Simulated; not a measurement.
# Cl2Si6P4, a composed functional: a self-consistent calculation at fixed positions

Program: an electronic-structure code (development build), plane waves with its own PAW datasets. The cell is a known structure type with other elements put in, at an estimated volume, with no exact symmetry. It was generated, and needn't be a real material.

## Input

Lengths are in Å, energies in eV and positions fractional. Keys for the starting density, mixing and convergence are left out.

```yaml
crystal:
  lattice:
    - [3.84519863, -0.00819693, 0.01641474]
    - [-1.92969815, 3.35812857, -0.01995669]
    - [0.06492689, -0.05366743, 15.3346387]
  atoms:
    - { symbol: Cl, position: [0.984893, 0.009061, 0.502333] }
    - { symbol: Cl, position: [0.037416, 0.032796, 0.007199] }
    - { symbol: Si, position: [0.631597, 0.842425, 0.249707] }
    - { symbol: Si, position: [0.797004, 0.637627, 0.751098] }
    - { symbol: Si, position: [0.140817, 0.828369, 0.248721] }
    - { symbol: Si, position: [0.316255, 0.191471, 0.748873] }
    - { symbol: Si, position: [0.141944, 0.276155, 0.251132] }
    - { symbol: Si, position: [0.815496, 0.128362, 0.750066] }
    - { symbol: P, position: [0.659236, 0.352368, 0.370501] }
    - { symbol: P, position: [0.393397, 0.72224, 0.863281] }
    - { symbol: P, position: [0.722335, 0.378356, 0.142417] }
    - { symbol: P, position: [0.3649, 0.671575, 0.634524] }
kpoints:
  mp_grid: { grid: [5, 5, 2], shift: [0.0, 0.5, 0.0] }
magnetization:
  spin_polarized: false
scf:
  occupations: { method: fermi_dirac }
  lower_state_search: "off"
hamiltonian:
  pseudopotentials: { kind: paw }
  xc: { exchange: { rpbe: 0.18, slater: 0.82 }, correlation: pbesol }
basis:
  ecutwfc: 420
```

## Result

- Free energy: -8569.2505 eV per cell, -714.1042 eV per atom (its zero depends on the PAW datasets)
- Energy extrapolated to zero smearing: -8569.1862 eV per cell
- Valence electrons: 58
- k-points at the start of the run: 26
- Spin: not polarised

Electrons near each atom are the smooth valence density's integral over a sphere (radii in Å: Cl 1.28, Si 1.40, P 1.39). The spheres may overlap, only waves up to 11 Å⁻¹ are summed, and the values aren't ionic charges.

| Atom | Electrons |
|---|---|
| Cl 1 | 6.02 |
| Cl 2 | 6.01 |
| Si 3 | 5.31 |
| Si 4 | 5.35 |
| Si 5 | 5.45 |
| Si 6 | 5.34 |
| Si 7 | 5.33 |
| Si 8 | 5.40 |
| P 9 | 4.14 |
| P 10 | 4.30 |
| P 11 | 4.39 |
| P 12 | 4.26 |

Long-wave Fourier components of the smooth valence density, as its integral over the cell times exp(-iG·r), in electrons:

| h k l | d, Å | Re | Im |
|---|---|---|---|
| 0 0 1 | 15.334 | -0.32 | -0.22 |
| 0 0 2 | 7.667 | -9.37 | -0.70 |
| 0 0 3 | 5.111 | -0.55 | -0.46 |
| 0 0 4 | 3.833 | 11.0 | -0.44 |
| 0 1 0 | 3.354 | 5.73 | -0.54 |
| 1 -1 0 | 3.342 | 6.43 | 0.85 |
| 1 0 0 | 3.330 | 4.62 | 0.61 |
| 0 1 -1 | 3.281 | 3.07 | -0.36 |
| 1 -1 1 | 3.273 | -3.85 | -0.04 |
| 0 1 1 | 3.272 | -2.60 | -0.05 |
| 1 -1 -1 | 3.258 | 3.17 | -1.09 |
| 1 0 1 | 3.257 | 2.53 | -2.67 |
| 1 0 -1 | 3.251 | -1.97 | 0.73 |
| 0 1 -2 | 3.081 | 5.98 | -1.08 |

This state isn't known to be the ground state.
